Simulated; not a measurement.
# S8Nd4Cu4, PBE: a self-consistent calculation at fixed positions

Program: an electronic-structure code (development build), plane waves with its own PAW datasets. The cell is a known structure type with other elements put in, at an estimated volume. It was generated, and needn't be a real material.

## Input

Lengths are in Å, energies in eV and positions fractional. Keys for the starting density, mixing and convergence are left out.

```yaml
crystal:
  lattice:
    - [13.267312, 0.0, 0.0]
    - [0.0, 3.945105, 0.0]
    - [0.0, 0.0, 6.297196]
  atoms:
    - { symbol: S, position: [0.4614, 0.25, 0.7631] }
    - { symbol: S, position: [0.0386, 0.75, 0.2631] }
    - { symbol: S, position: [0.9614, 0.25, 0.7369] }
    - { symbol: S, position: [0.5386, 0.75, 0.2369] }
    - { symbol: S, position: [0.2904, 0.25, 0.2282] }
    - { symbol: S, position: [0.2096, 0.75, 0.7282] }
    - { symbol: S, position: [0.7904, 0.25, 0.2718] }
    - { symbol: S, position: [0.7096, 0.75, 0.7718] }
    - { symbol: Nd, position: [0.13486, 0.25, 0.49455] }
    - { symbol: Nd, position: [0.36514, 0.75, 0.99455] }
    - { symbol: Nd, position: [0.63486, 0.25, 0.00545] }
    - { symbol: Nd, position: [0.86514, 0.75, 0.50545] }
    - { symbol: Cu, position: [0.4443, 0.25, 0.3944] }
    - { symbol: Cu, position: [0.0557, 0.75, 0.8944] }
    - { symbol: Cu, position: [0.9443, 0.25, 0.1056] }
    - { symbol: Cu, position: [0.5557, 0.75, 0.6056] }
kpoints:
  mp_grid: { grid: [2, 5, 3], shift: [0.5, 0.5, 0.0] }
magnetization:
  spin_polarized: false
scf:
  occupations: { method: fermi_dirac }
  lower_state_search: "off"
hamiltonian:
  pseudopotentials: { kind: paw }
  xc: pbe
basis:
  ecutwfc: 420
```

## Result

- Free energy: -63055.6333 eV per cell, -3940.9771 eV per atom (its zero depends on the PAW datasets)
- Energy extrapolated to zero smearing: -63054.4529 eV per cell
- Valence electrons: 180
- k-points at the start of the run: 6
- Spin: not polarised

Electrons near each atom are the smooth valence density's integral over a sphere (radii in Å: S 1.32, Nd 1.40, Cu 1.40). The spheres may overlap, only waves up to 11 Å⁻¹ are summed, and the values aren't ionic charges.

| Atom | Electrons |
|---|---|
| S 1 | 5.49 |
| S 2 | 5.49 |
| S 3 | 5.49 |
| S 4 | 5.49 |
| S 5 | 5.52 |
| S 6 | 5.52 |
| S 7 | 5.52 |
| S 8 | 5.52 |
| Nd 9 | 11.65 |
| Nd 10 | 11.65 |
| Nd 11 | 11.65 |
| Nd 12 | 11.65 |
| Cu 13 | 18.51 |
| Cu 14 | 18.51 |
| Cu 15 | 18.51 |
| Cu 16 | 18.51 |

Long-wave Fourier components of the smooth valence density, as the integral over the cell of the density times exp(-iG·r), in electrons:

| h k l | d, Å | Re | Im |
|---|---|---|---|
| 2 0 0 | 6.634 | 48.8 | 0.00 |
| 1 0 1 | 5.689 | 20.5 | 0.00 |
| 1 0 -1 | 5.689 | 20.5 | 0.00 |
| 2 0 1 | 4.567 | 25.6 | 0.00 |
| 2 0 -1 | 4.567 | -25.6 | 0.00 |
| 3 0 1 | 3.619 | 51.4 | 0.00 |
| 3 0 -1 | 3.619 | 51.4 | 0.00 |
| 2 1 0 | 3.391 | 21.7 | 0.00 |
| 2 -1 0 | 3.391 | -21.7 | 0.00 |
| 0 1 1 | 3.343 | -38.5 | 0.00 |
| 0 1 -1 | 3.343 | 38.5 | 0.00 |
| 4 0 0 | 3.317 | -4.79 | 0.00 |
| 1 1 1 | 3.242 | 35.8 | 0.00 |
| 1 1 -1 | 3.242 | 35.8 | 0.00 |

This state isn't known to be the ground state. Spin polarisation was switched off, and a magnetic state may lie much lower.
